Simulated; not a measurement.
# CoLi3, r2SCAN: a self-consistent calculation at fixed positions

Program: an electronic-structure code (development build), plane waves with its own PAW datasets. The cell is a known structure type with other elements put in, at an estimated volume. It was generated, and needn't be a real material.

## Input

Lengths are in Å, energies in eV and positions fractional. Keys for the starting density, mixing and convergence are left out.

```yaml
crystal:
  lattice:
    - [1.88845, 3.270886, 0.0]
    - [-1.88845, 3.270886, 0.0]
    - [0.0, 0.0, 3.998218]
  atoms:
    - { symbol: Co, position: [0.0, 0.0, 0.0] }
    - { symbol: Li, position: [0.0, 0.0, 0.5] }
    - { symbol: Li, position: [0.33333, 0.33334, 0.0] }
    - { symbol: Li, position: [0.66667, 0.66666, 0.0] }
kpoints:
  mp_grid: { grid: [6, 6, 5], shift: [0.0, 0.0, 0.0] }
magnetization:
  spin_polarized: false
scf:
  occupations: { method: fermi_dirac }
  lower_state_search: "off"
hamiltonian:
  pseudopotentials: { kind: paw }
  xc: r2scan
basis:
  ecutwfc: 500
```

## Result

- Free energy: -5742.0612 eV per cell, -1435.5153 eV per atom (its zero depends on the PAW datasets)
- Energy extrapolated to zero smearing: -5742.0039 eV per cell
- Valence electrons: 26
- k-points at the start of the run: 21
- Spin: not polarised

Electrons near each atom are the smooth valence density's integral over a sphere (radii in Å: Co 1.39, Li 1.40). The spheres may overlap, only waves up to 11 Å⁻¹ are summed, and the values aren't ionic charges.

| Atom | Electrons |
|---|---|
| Co 1 | 16.88 |
| Li 2 | 3.61 |
| Li 3 | 3.52 |
| Li 4 | 3.52 |

Long-wave Fourier components of the smooth valence density, as its integral over the cell times exp(-iG·r), in electrons:

| h k l | d, Å | Re | Im |
|---|---|---|---|
| 0 0 1 | 3.998 | 16.5 | 0.00 |
| 0 1 0 | 3.271 | 13.3 | 0.00 |
| 1 0 0 | 3.271 | 13.3 | 0.00 |
| 1 1 0 | 3.271 | 13.3 | 0.00 |
| 0 1 1 | 2.532 | 8.17 | 0.00 |
| 0 1 -1 | 2.532 | 8.17 | 0.00 |
| 1 0 1 | 2.532 | 8.17 | 0.00 |
| 1 0 -1 | 2.532 | 8.17 | 0.00 |
| 1 1 1 | 2.532 | 8.17 | 0.00 |
| 1 1 -1 | 2.532 | 8.17 | 0.00 |
| 0 0 2 | 1.999 | 14.1 | 0.00 |
| 1 -1 0 | 1.888 | 13.5 | 0.00 |
| 2 1 0 | 1.888 | 13.5 | 0.00 |
| 1 2 0 | 1.888 | 13.5 | 0.00 |

This state isn't known to be the ground state.
